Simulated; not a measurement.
# Au2Ca2, r2SCAN: a self-consistent calculation at fixed positions

Program: an electronic-structure code (development build), plane waves with its own PAW datasets. The cell is a known structure type with other elements put in, at an estimated volume. It was generated, and needn't be a real material.

## Input

Lengths are in Å, energies in eV and positions fractional. Keys for the starting density, mixing and convergence are left out.

```yaml
crystal:
  lattice:
    - [4.088892, 0.0, 0.0]
    - [2.044446, -5.75251, 0.0]
    - [0.0, 0.0, -4.660134]
  atoms:
    - { symbol: Au, position: [0.425, 0.15, 0.0] }
    - { symbol: Au, position: [0.575, 0.85, 0.5] }
    - { symbol: Ca, position: [0.165, 0.67, 0.0] }
    - { symbol: Ca, position: [0.835, 0.33, 0.5] }
kpoints:
  mp_grid: { grid: [5, 3, 4], shift: [0.0, 0.5, 0.5] }
magnetization:
  spin_polarized: false
scf:
  occupations: { method: fermi_dirac }
  lower_state_search: "off"
hamiltonian:
  pseudopotentials: { kind: paw }
  xc: r2scan
basis:
  ecutwfc: 500
```

## Result

- Free energy: -29973.3131 eV per cell, -7493.3283 eV per atom (its zero depends on the PAW datasets)
- Energy extrapolated to zero smearing: -29973.2793 eV per cell
- Valence electrons: 58
- k-points at the start of the run: 16
- Spin: not polarised

Electrons near each atom are the smooth valence density's integral over a sphere (radii in Å: Au 1.40, Ca 1.40). The spheres may overlap, only waves up to 11 Å⁻¹ are summed, and the values aren't ionic charges.

| Atom | Electrons |
|---|---|
| Au 1 | 17.82 |
| Au 2 | 17.82 |
| Ca 3 | 8.35 |
| Ca 4 | 8.35 |

Long-wave Fourier components of the smooth valence density, as its integral over the cell times exp(-iG·r), in electrons:

| h k l | d, Å | Re | Im |
|---|---|---|---|
| 0 1 0 | 5.753 | 11.6 | 0.00 |
| 1 0 0 | 3.853 | -18.3 | 0.00 |
| 1 1 0 | 3.853 | -18.3 | 0.00 |
| 0 1 1 | 3.621 | 0.00 | -10.8 |
| 0 1 -1 | 3.621 | 0.00 | -10.8 |
| 1 0 1 | 2.969 | 0.00 | -20.1 |
| 1 0 -1 | 2.969 | 0.00 | -20.1 |
| 1 1 1 | 2.969 | 0.00 | 20.1 |
| 1 1 -1 | 2.969 | 0.00 | 20.1 |
| 0 2 0 | 2.876 | -13.0 | 0.00 |
| 1 2 0 | 2.797 | -13.7 | 0.00 |
| 1 -1 0 | 2.797 | -13.7 | 0.00 |
| 0 2 1 | 2.448 | 0.00 | -25.7 |
| 0 2 -1 | 2.448 | 0.00 | -25.7 |

This state isn't known to be the ground state.
